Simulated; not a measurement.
# In2Bi4Se8Br2, r2SCAN: a self-consistent calculation at fixed positions

Program: an electronic-structure code (development build), plane waves with its own PAW datasets. The cell matches entry 4001462 of the Crystallography Open Database, at 0.979 times its volume per atom.

## Input

Lengths are in Å, energies in eV and positions fractional. Keys for the starting density, mixing and convergence are left out.

```yaml
crystal:
  lattice:
    - [10.34292689, 2.04256918, 0.0]
    - [10.34292689, -2.04256918, 0.0]
    - [5.60198182, 0.0, -10.46958207]
  atoms:
    - { symbol: In, position: [0.8375, 0.8375, 0.4376] }
    - { symbol: In, position: [0.1625, 0.1625, 0.5624] }
    - { symbol: Bi, position: [0.20117, 0.20117, 0.9024] }
    - { symbol: Bi, position: [0.79883, 0.79883, 0.0976] }
    - { symbol: Bi, position: [0.5478, 0.5478, 0.2296] }
    - { symbol: Bi, position: [0.4522, 0.4522, 0.7704] }
    - { symbol: Se, position: [0.2851, 0.2851, 0.3467] }
    - { symbol: Se, position: [0.7149, 0.7149, 0.6533] }
    - { symbol: Se, position: [0.5941, 0.5941, 0.9764] }
    - { symbol: Se, position: [0.4059, 0.4059, 0.0236] }
    - { symbol: Se, position: [0.1784, 0.1784, 0.1451] }
    - { symbol: Se, position: [0.8216, 0.8216, 0.8549] }
    - { symbol: Se, position: [0.9592, 0.9592, 0.2182] }
    - { symbol: Se, position: [0.0408, 0.0408, 0.7818] }
    - { symbol: Br, position: [0.3964, 0.3964, 0.535] }
    - { symbol: Br, position: [0.6036, 0.6036, 0.465] }
kpoints:
  mp_grid: { grid: [5, 5, 2], shift: [0.0, 0.0, 0.0] }
magnetization:
  spin_polarized: false
scf:
  occupations: { method: fermi_dirac }
  lower_state_search: "off"
hamiltonian:
  pseudopotentials: { kind: paw }
  xc: r2scan
basis:
  ecutwfc: 500
```

## Result

- Free energy: -110287.8478 eV per cell, -6892.9905 eV per atom (its zero depends on the PAW datasets)
- Energy extrapolated to zero smearing: -110287.8477 eV per cell
- Valence electrons: 228
- k-points at the start of the run: 18
- Spin: not polarised

Electrons near each atom are the smooth valence density's integral over a sphere (radii in Å: In 1.40, Bi 1.40, Se 1.40, Br 1.40). The spheres may overlap, only waves up to 11 Å⁻¹ are summed, and the values aren't ionic charges.

| Atom | Electrons |
|---|---|
| In 1 | 11.36 |
| In 2 | 11.36 |
| Bi 3 | 12.67 |
| Bi 4 | 12.67 |
| Bi 5 | 12.68 |
| Bi 6 | 12.68 |
| Se 7 | 15.06 |
| Se 8 | 15.06 |
| Se 9 | 15.01 |
| Se 10 | 15.01 |
| Se 11 | 15.03 |
| Se 12 | 15.03 |
| Se 13 | 15.03 |
| Se 14 | 15.03 |
| Br 15 | 6.09 |
| Br 16 | 6.09 |

Long-wave Fourier components of the smooth valence density, as its integral over the cell times exp(-iG·r), in electrons:

| h k l | d, Å | Re | Im |
|---|---|---|---|
| 0 0 1 | 10.470 | 29.0 | 0.00 |
| 1 1 1 | 9.422 | 22.1 | 0.00 |
| 1 1 0 | 9.120 | -15.8 | 0.00 |
| 1 1 2 | 5.897 | -49.0 | 0.00 |
| 1 1 -1 | 5.677 | 2.67 | 0.00 |
| 0 0 2 | 5.235 | -5.92 | 0.00 |
| 2 2 1 | 5.167 | -14.8 | 0.00 |
| 2 2 2 | 4.711 | -8.63 | 0.00 |
| 2 2 0 | 4.560 | 1.16 | 0.00 |
| 0 1 0 | 3.986 | -1.36 | 0.00 |
| 1 0 0 | 3.986 | -1.36 | 0.00 |
| 1 1 3 | 3.938 | 14.2 | 0.00 |
| 0 1 1 | 3.860 | -16.0 | 0.00 |
| 1 0 1 | 3.860 | -16.0 | 0.00 |

This state isn't known to be the ground state.
